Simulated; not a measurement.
# YGe2Ni2, PBE with spin-orbit coupling: a self-consistent calculation at fixed positions

Program: an electronic-structure code (development build), plane waves with its own PAW datasets. The cell is a known structure type with other elements put in, then strained and with its atoms displaced. It was generated, and needn't be a real material.

## Input

Lengths are in Å, energies in eV and positions fractional. Keys for the starting density, mixing and convergence are left out.

```yaml
crystal:
  lattice:
    - [-0.010506, 4.070784, 0.007908]
    - [3.933657, -0.010506, -0.026007]
    - [1.992247, 2.020812, -4.864778]
  atoms:
    - { symbol: "Y", position: [0.923299, 0.876327, 0.032357] }
    - { symbol: Ge, position: [0.379396, 0.376833, 0.317135] }
    - { symbol: Ge, position: [0.615465, 0.616136, 0.737584] }
    - { symbol: Ni, position: [0.729459, 0.306589, 0.518008] }
    - { symbol: Ni, position: [0.244014, 0.777994, 0.506387] }
kpoints:
  mp_grid: { grid: [5, 5, 4], shift: [0.5, 0.5, 0.5] }
magnetization:
  noncollinear: true
  spin_orbit: true
scf:
  occupations: { method: cold, width: 0.0159 }
hamiltonian:
  pseudopotentials: { kind: paw_fr }
  xc: pbe
basis:
  ecutwfc: 420
```

## Result

- Free energy: -24120.4699 eV per cell, -4824.0940 eV per atom (its zero depends on the PAW datasets)
- Energy extrapolated to zero smearing: -24120.4699 eV per cell
- Valence electrons: 75
- k-points at the start of the run: 50
- Spin: spinor wavefunctions, with every site's spin moment under 0.01 μB

Electrons near each atom are the smooth valence density's integral over a sphere (radii in Å: Y 1.40, Ge 1.40, Ni 1.38). The spheres may overlap, only waves up to 11 Å⁻¹ are summed, and the values aren't ionic charges.

| Atom | Electrons |
|---|---|
| Y 1 | 9.02 |
| Ge 2 | 13.80 |
| Ge 3 | 13.65 |
| Ni 4 | 18.49 |
| Ni 5 | 18.19 |

Long-wave Fourier components of the smooth valence density, as its integral over the cell times exp(-iG·r), in electrons:

| h k l | d, Å | Re | Im |
|---|---|---|---|
| 0 0 1 | 4.855 | -30.0 | 1.84 |
| 1 0 0 | 3.759 | -11.6 | 2.72 |
| 1 0 1 | 3.749 | -3.51 | 3.44 |
| 0 1 1 | 3.662 | -1.25 | 3.85 |
| 0 1 0 | 3.629 | -13.7 | 4.91 |
| 1 -1 0 | 2.836 | -1.28 | -10.6 |
| 1 1 1 | 2.821 | -5.65 | 8.66 |
| 1 0 -1 | 2.538 | 19.6 | 5.70 |
| 1 0 2 | 2.529 | 20.8 | -5.16 |
| 0 1 2 | 2.515 | 16.1 | -2.14 |
| 0 1 -1 | 2.484 | 17.8 | 5.94 |
| 1 -1 -1 | 2.462 | 21.9 | 8.97 |
| 1 1 2 | 2.446 | 16.6 | -2.19 |
| 1 -1 1 | 2.436 | 22.4 | 5.41 |

This state isn't known to be the ground state.
